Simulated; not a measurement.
# Ag2Mg2Sb2, a composed functional: a self-consistent calculation at fixed positions

Program: an electronic-structure code (development build), plane waves with its own PAW datasets. The cell is strained, with displaced atoms. It was generated, and needn't be a real material.

## Input

Lengths are in Å, energies in eV and positions fractional. Keys for the starting density, mixing and convergence are left out.

```yaml
crystal:
  lattice:
    - [-3.399007, 0.037522, 3.338805]
    - [3.397218, 0.04879, 3.337016]
    - [0.011268, 6.832299, 0.086312]
  atoms:
    - { symbol: Ag, position: [0.984587, 0.50869, 0.267223] }
    - { symbol: Ag, position: [0.496541, 0.003307, 0.757241] }
    - { symbol: Mg, position: [0.935844, 0.024273, 0.522256] }
    - { symbol: Mg, position: [0.512039, 0.541619, 0.99583] }
    - { symbol: Sb, position: [0.955496, 0.977043, 0.016246] }
    - { symbol: Sb, position: [0.477223, 0.465058, 0.485634] }
kpoints:
  mp_grid: { grid: [4, 4, 3], shift: [0.5, 0.0, 0.5] }
magnetization:
  spin_polarized: false
scf:
  occupations: { method: fermi_dirac }
  lower_state_search: "off"
hamiltonian:
  pseudopotentials: { kind: paw }
  xc: { exchange: r2scan, correlation: pbesol }
basis:
  ecutwfc: 500
```

## Result

- Free energy: -32099.3243 eV per cell, -5349.8874 eV per atom (its zero depends on the PAW datasets)
- Energy extrapolated to zero smearing: -32099.3128 eV per cell
- Valence electrons: 88
- k-points at the start of the run: 24
- Spin: not polarised

Electrons near each atom are the smooth valence density's integral over a sphere (radii in Å: Ag 1.40, Mg 1.40, Sb 1.40). The spheres may overlap, only waves up to 11 Å⁻¹ are summed, and the values aren't ionic charges.

| Atom | Electrons |
|---|---|
| Ag 1 | 18.13 |
| Ag 2 | 18.12 |
| Mg 3 | 8.71 |
| Mg 4 | 8.69 |
| Sb 5 | 13.11 |
| Sb 6 | 13.11 |

Long-wave Fourier components of the smooth valence density, as the integral over the cell of the density times exp(-iG·r), in electrons:

| h k l | d, Å | Re | Im |
|---|---|---|---|
| 0 0 1 | 6.831 | -1.02 | -0.97 |
| 1 0 0 | 4.763 | -1.06 | 6.71 |
| 0 1 0 | 4.761 | 0.39 | 0.56 |
| 0 1 1 | 3.944 | 9.45 | 37.3 |
| 1 0 1 | 3.937 | 5.35 | -26.9 |
| 1 0 -1 | 3.878 | 2.35 | 30.4 |
| 0 1 -1 | 3.868 | 7.02 | -23.0 |
| 0 0 2 | 3.415 | 6.62 | 2.32 |
| 1 -1 0 | 3.398 | 5.65 | 3.26 |
| 1 1 0 | 3.337 | 4.65 | 6.15 |
| 1 -1 -1 | 3.046 | 3.67 | 0.55 |
| 1 -1 1 | 3.038 | -0.18 | -1.23 |
| 1 1 1 | 3.029 | 0.37 | -4.08 |
| 1 1 -1 | 2.969 | 0.52 | -3.02 |

This state isn't known to be the ground state.
